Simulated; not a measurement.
# Ga4Se5, a composed functional: a self-consistent calculation at fixed positions

Program: an electronic-structure code (development build), plane waves with its own PAW datasets. The cell is a crystal's, with a point defect. It was generated, and needn't be a real material.

## Input

Lengths are in Å, energies in eV and positions fractional. Keys for the starting density, mixing and convergence are left out.

```yaml
crystal:
  lattice:
    - [0.250153, 6.731125, -0.053396]
    - [5.557373, -3.148327, 0.015166]
    - [3.730772, 0.192307, -6.454498]
  atoms:
    - { symbol: Ga, position: [0.427465, 0.041529, 0.867199] }
    - { symbol: Ga, position: [0.646178, 0.110954, 0.321354] }
    - { symbol: Ga, position: [0.127816, 0.393563, 0.897271] }
    - { symbol: Ga, position: [0.251663, 0.41439, 0.394063] }
    - { symbol: Se, position: [0.113426, 0.988411, 0.997624] }
    - { symbol: Se, position: [0.886256, 0.004654, 0.5358] }
    - { symbol: Se, position: [0.265058, 0.73792, 0.460174] }
    - { symbol: Se, position: [0.777117, 0.36257, 0.995723] }
    - { symbol: Se, position: [0.567771, 0.378216, 0.532324] }
kpoints:
  mp_grid: { grid: [2, 2, 2], shift: [0, 0, 0] }
magnetization:
  spin_polarized: false
scf:
  occupations: { method: fermi_dirac }
hamiltonian:
  pseudopotentials: { kind: paw }
  xc:
    exchange: hjs_pbesol
    correlation: pbesol
    exx: { coeff: 0.242, omega: 0.229 }
basis:
  ecutwfc: 420
```

## Result

The hybrid ran on the mesh above. Its free energy and density were then corrected to a 3×4×3 mesh, by adding the change that a PBEsol run showed between the two meshes.

- Free energy: -42208.5271 eV per cell, -4689.8363 eV per atom (its zero depends on the PAW datasets)
- Valence electrons: 132
- k-points at the start of the run: 8
- Spin: not polarised

Electrons near each atom are the smooth valence density's integral over a sphere (radii in Å: Ga 1.40, Se 1.40). The spheres may overlap, only waves up to 11 Å⁻¹ are summed, and the values aren't ionic charges.

| Atom | Electrons |
|---|---|
| Ga 1 | 12.27 |
| Ga 2 | 12.34 |
| Ga 3 | 11.91 |
| Ga 4 | 12.05 |
| Se 5 | 15.28 |
| Se 6 | 14.99 |
| Se 7 | 15.12 |
| Se 8 | 15.25 |
| Se 9 | 15.07 |

Long-wave Fourier components of the smooth valence density, as its integral over the cell times exp(-iG·r), in electrons:

| h k l | d, Å | Re | Im |
|---|---|---|---|
| 0 0 1 | 6.446 | -10.6 | 1.16 |
| 1 0 0 | 5.697 | 0.31 | -9.81 |
| 0 1 1 | 5.430 | 8.35 | -10.8 |
| 1 -1 0 | 5.400 | -15.0 | -2.38 |
| 1 0 1 | 5.108 | 21.3 | 2.22 |
| 0 1 0 | 4.908 | 8.69 | -27.8 |
| 1 -1 -1 | 4.809 | -18.0 | -25.6 |
| 1 0 -1 | 3.742 | 14.0 | -4.45 |
| 1 -1 1 | 3.689 | -1.82 | -12.7 |
| 0 1 2 | 3.665 | 5.73 | -7.04 |
| 1 1 1 | 3.406 | -12.3 | -46.3 |
| 2 -1 0 | 3.358 | 31.9 | 14.1 |
| 1 0 2 | 3.262 | 38.1 | -9.84 |
| 0 0 2 | 3.223 | 51.7 | 31.7 |

This state isn't known to be the ground state.
